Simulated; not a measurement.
# Zn4P6Cl2, r2SCAN: a self-consistent calculation at fixed positions

Program: an electronic-structure code (development build), plane waves with its own PAW datasets. The cell is a known structure type with other elements put in, then strained and with its atoms displaced. It was generated, and needn't be a real material.

## Input

Lengths are in Å, energies in eV and positions fractional. Keys for the starting density, mixing and convergence are left out.

```yaml
crystal:
  lattice:
    - [3.805568, 4.19235, 0.046046]
    - [3.84611, -4.228312, 0.113326]
    - [1.21072, 0.049181, -6.779527]
  atoms:
    - { symbol: Zn, position: [0.151608, 0.850301, 0.001953] }
    - { symbol: Zn, position: [0.844988, 0.152765, 0.503962] }
    - { symbol: Zn, position: [0.650668, 0.364919, 0.909147] }
    - { symbol: Zn, position: [0.347329, 0.638638, 0.42518] }
    - { symbol: P, position: [0.157867, 0.063924, 0.678776] }
    - { symbol: P, position: [0.059864, 0.161959, 0.186542] }
    - { symbol: P, position: [0.036101, 0.454041, 0.96062] }
    - { symbol: P, position: [0.453414, 0.032688, 0.45957] }
    - { symbol: P, position: [0.403154, 0.312505, 0.244687] }
    - { symbol: P, position: [0.328455, 0.409032, 0.751568] }
    - { symbol: Cl, position: [0.602885, 0.89917, 0.000774] }
    - { symbol: Cl, position: [0.920997, 0.596054, 0.500184] }
kpoints:
  mp_grid: { grid: [3, 3, 3], shift: [0.5, 0.5, 0.0] }
magnetization:
  spin_polarized: false
scf:
  occupations: { method: fermi_dirac, width: 0.1432 }
  lower_state_search: "off"
hamiltonian:
  pseudopotentials: { kind: paw }
  xc: r2scan
basis:
  ecutwfc: 500
```

## Result

- Free energy: -20030.3477 eV per cell, -1669.1956 eV per atom (its zero depends on the PAW datasets)
- Energy extrapolated to zero smearing: -20030.3464 eV per cell
- Valence electrons: 92
- k-points at the start of the run: 14
- Spin: not polarised

Electrons near each atom are the smooth valence density's integral over a sphere (radii in Å: Zn 1.40, P 1.39, Cl 1.28). The spheres may overlap, only waves up to 11 Å⁻¹ are summed, and the values aren't ionic charges.

| Atom | Electrons |
|---|---|
| Zn 1 | 11.36 |
| Zn 2 | 11.44 |
| Zn 3 | 11.41 |
| Zn 4 | 11.42 |
| P 5 | 4.86 |
| P 6 | 4.91 |
| P 7 | 4.96 |
| P 8 | 4.97 |
| P 9 | 4.93 |
| P 10 | 4.94 |
| Cl 11 | 6.22 |
| Cl 12 | 6.26 |

Long-wave Fourier components of the smooth valence density, as its integral over the cell times exp(-iG·r), in electrons:

| h k l | d, Å | Re | Im |
|---|---|---|---|
| 0 0 1 | 6.803 | -0.53 | 0.95 |
| 0 1 0 | 5.659 | -0.69 | -5.12 |
| 1 0 0 | 5.592 | 0.99 | -5.45 |
| 1 0 1 | 4.613 | -8.25 | 0.23 |
| 0 1 1 | 4.596 | 7.50 | -0.10 |
| 1 -1 0 | 4.210 | -10.1 | 0.15 |
| 0 1 -1 | 4.141 | -2.96 | 4.65 |
| 1 0 -1 | 4.076 | 3.86 | -1.72 |
| 1 1 0 | 3.780 | 23.2 | 0.14 |
| 1 -1 1 | 3.605 | 9.53 | -21.5 |
| 1 -1 -1 | 3.555 | -6.61 | -21.5 |
| 1 1 1 | 3.546 | 0.19 | -0.60 |
| 0 0 2 | 3.401 | 31.6 | 13.4 |
| 1 1 -1 | 3.106 | -1.18 | -2.86 |

This state isn't known to be the ground state.
